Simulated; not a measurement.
# Nd2Cr2Si4, PBE: a self-consistent calculation at fixed positions

Program: an electronic-structure code (development build), plane waves with its own PAW datasets. The cell is a known structure type with other elements put in, at an estimated volume. It was generated, and needn't be a real material.

## Input

Lengths are in Å, energies in eV and positions fractional. Keys for the starting density, mixing and convergence are left out.

```yaml
crystal:
  lattice:
    - [4.03969195, 0.0, 0.0]
    - [2.01984597, -8.38097049, 0.0]
    - [0.0, 0.0, -3.96429406]
  atoms:
    - { symbol: Nd, position: [0.1043, 0.7914, 0.75], spin: 3.0 }
    - { symbol: Nd, position: [0.8957, 0.2086, 0.25], spin: 0.3 }
    - { symbol: Cr, position: [0.7502, 0.4996, 0.75], spin: -1.34 }
    - { symbol: Cr, position: [0.2498, 0.5004, 0.25], spin: 1.34 }
    - { symbol: Si, position: [0.464, 0.072, 0.75] }
    - { symbol: Si, position: [0.536, 0.928, 0.25] }
    - { symbol: Si, position: [0.319, 0.362, 0.75] }
    - { symbol: Si, position: [0.681, 0.638, 0.25] }
kpoints:
  mp_grid: { grid: [5, 2, 5], shift: [0.0, 0.0, 0.0] }
magnetization:
  spin_polarized: true
scf:
  occupations: { method: fermi_dirac, width: 0.0647 }
  lower_state_search: "off"
hamiltonian:
  pseudopotentials: { kind: paw }
  xc: pbe
basis:
  ecutwfc: 420
```

## Result

- Free energy: -23964.1173 eV per cell, -2995.5147 eV per atom (its zero depends on the PAW datasets)
- Valence electrons: 72
- Spin: collinear
- Total spin moment of the cell: about 6.2 μB

Electrons near each atom are the smooth valence density's integral over a sphere (radii in Å: Nd 1.40, Cr 1.40, Si 1.40). The spheres may overlap, only waves up to 11 Å⁻¹ are summed, and the values aren't ionic charges. The spin moments are the program's own, from other spheres that don't overlap.

| Atom | Electrons | Spin moment, μB |
|---|---|---|
| Nd 1 | 11.65 | 3.09 |
| Nd 2 | 11.65 | 3.08 |
| Cr 3 | 13.88 | -1.37 |
| Cr 4 | 13.88 | 1.17 |
| Si 5 | 3.67 | -0.01 |
| Si 6 | 3.67 | -0.01 |
| Si 7 | 4.02 | -0.01 |
| Si 8 | 4.02 | -0.01 |

Long-wave Fourier components of the smooth valence density, as its integral over the cell times exp(-iG·r), in electrons:

| h k l | d, Å | Re | Im |
|---|---|---|---|
| 0 1 0 | 8.381 | -18.3 | 0.00 |
| 0 2 0 | 4.191 | 8.57 | 0.00 |
| 1 0 0 | 3.927 | 8.52 | 0.00 |
| 1 1 0 | 3.927 | 8.52 | 0.00 |
| 0 1 1 | 3.584 | -11.4 | 0.00 |
| 0 1 -1 | 3.584 | 11.4 | 0.00 |
| 1 2 0 | 3.274 | -5.08 | 0.01 |
| 1 -1 0 | 3.274 | -5.08 | -0.01 |
| 0 2 1 | 2.880 | -6.65 | 0.00 |
| 0 2 -1 | 2.880 | 6.65 | 0.00 |
| 0 3 0 | 2.794 | -24.2 | 0.01 |
| 1 0 1 | 2.790 | -8.66 | 0.00 |
| 1 0 -1 | 2.790 | 8.66 | 0.00 |
| 1 1 1 | 2.790 | 8.66 | 0.00 |

This state isn't known to be the ground state. An open f shell has many self-consistent states, and a run often ends in a higher one.
